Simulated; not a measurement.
# KVO6C2, PBE +U: a self-consistent calculation at fixed positions

Program: an electronic-structure code (development build), plane waves with its own PAW datasets. The cell is a known structure type with other elements put in, at an estimated volume. It was generated, and needn't be a real material.

## Input

Lengths are in Å, energies in eV and positions fractional. Keys for the starting density, mixing and convergence are left out.

```yaml
crystal:
  lattice:
    - [2.48598894, 4.30585261, 0.0]
    - [-2.48598894, 4.30585261, 0.0]
    - [0.0, -2.87056841, 5.55110402]
  atoms:
    - { symbol: K, position: [0.5, 0.5, 0.5] }
    - { symbol: V, position: [0.0, 0.0, 0.0] }
    - { symbol: O, position: [0.11148, 0.1115, 0.77322] }
    - { symbol: O, position: [0.55024, 0.11148, 0.77322] }
    - { symbol: O, position: [0.1115, 0.55024, 0.77322] }
    - { symbol: O, position: [0.44976, 0.8885, 0.22678] }
    - { symbol: O, position: [0.8885, 0.88852, 0.22678] }
    - { symbol: O, position: [0.88852, 0.44976, 0.22678] }
    - { symbol: C, position: [0.26077, 0.26077, 0.78231] }
    - { symbol: C, position: [0.73923, 0.73923, 0.21769] }
kpoints:
  mp_grid: { grid: [4, 4, 3], shift: [0.0, 0.0, 0.0] }
magnetization:
  spin_polarized: false
scf:
  occupations: { method: fermi_dirac, width: 0.0452 }
hamiltonian:
  pseudopotentials: { kind: paw }
  xc: pbe
  hubbard:
    projectors: all-electron-ortho-atomic
    sites: [{ species: V, l: d, u: 7.38, j: 0.93 }]
total_charge: -2
basis:
  ecutwfc: 420
```

## Result

- Free energy: -8336.4771 eV per cell, -833.6477 eV per atom (its zero depends on the PAW datasets)
- Energy extrapolated to zero smearing: -8336.4750 eV per cell
- Valence electrons: 68
- k-points at the start of the run: 17
- Spin: not polarised

Electrons near each atom are the smooth valence density's integral over a sphere (radii in Å: K 1.40, V 1.40, O 0.95, C 1.06). The spheres may overlap, only waves up to 11 Å⁻¹ are summed, and the values aren't ionic charges.

| Atom | Electrons |
|---|---|
| K 1 | 7.91 |
| V 2 | 13.00 |
| O 3 | 6.09 |
| O 4 | 6.09 |
| O 5 | 6.09 |
| O 6 | 6.09 |
| O 7 | 6.09 |
| O 8 | 6.09 |
| C 9 | 6.40 |
| C 10 | 6.40 |

Eigenvalues of the Hubbard occupation matrices (for one spin):

- V 2 3d: 0.04 0.09 0.09 0.92 0.95

Long-wave Fourier components of the smooth valence density, as its integral over the cell times exp(-iG·r), in electrons:

| h k l | d, Å | Re | Im |
|---|---|---|---|
| 0 0 1 | 5.551 | 10.2 | 0.00 |
| 0 1 0 | 4.169 | 9.64 | 0.00 |
| 1 0 0 | 4.169 | 9.64 | 0.00 |
| 1 1 -1 | 4.169 | 9.63 | 0.00 |
| 0 1 -1 | 3.825 | 1.86 | 0.00 |
| 1 0 -1 | 3.825 | 1.86 | 0.00 |
| 1 1 0 | 3.825 | 1.94 | 0.00 |
| 0 1 1 | 2.993 | 27.0 | 0.00 |
| 1 0 1 | 2.993 | 27.0 | 0.00 |
| 1 1 -2 | 2.993 | 26.9 | 0.00 |
| 0 0 2 | 2.776 | -15.4 | 0.00 |
| 0 1 -2 | 2.635 | -4.74 | 0.00 |
| 1 0 -2 | 2.635 | -4.74 | 0.00 |
| 1 1 1 | 2.635 | -4.55 | 0.00 |

A later search on this cell and these settings reached a state 1.0 meV per atom lower, so the state above isn't the ground state.
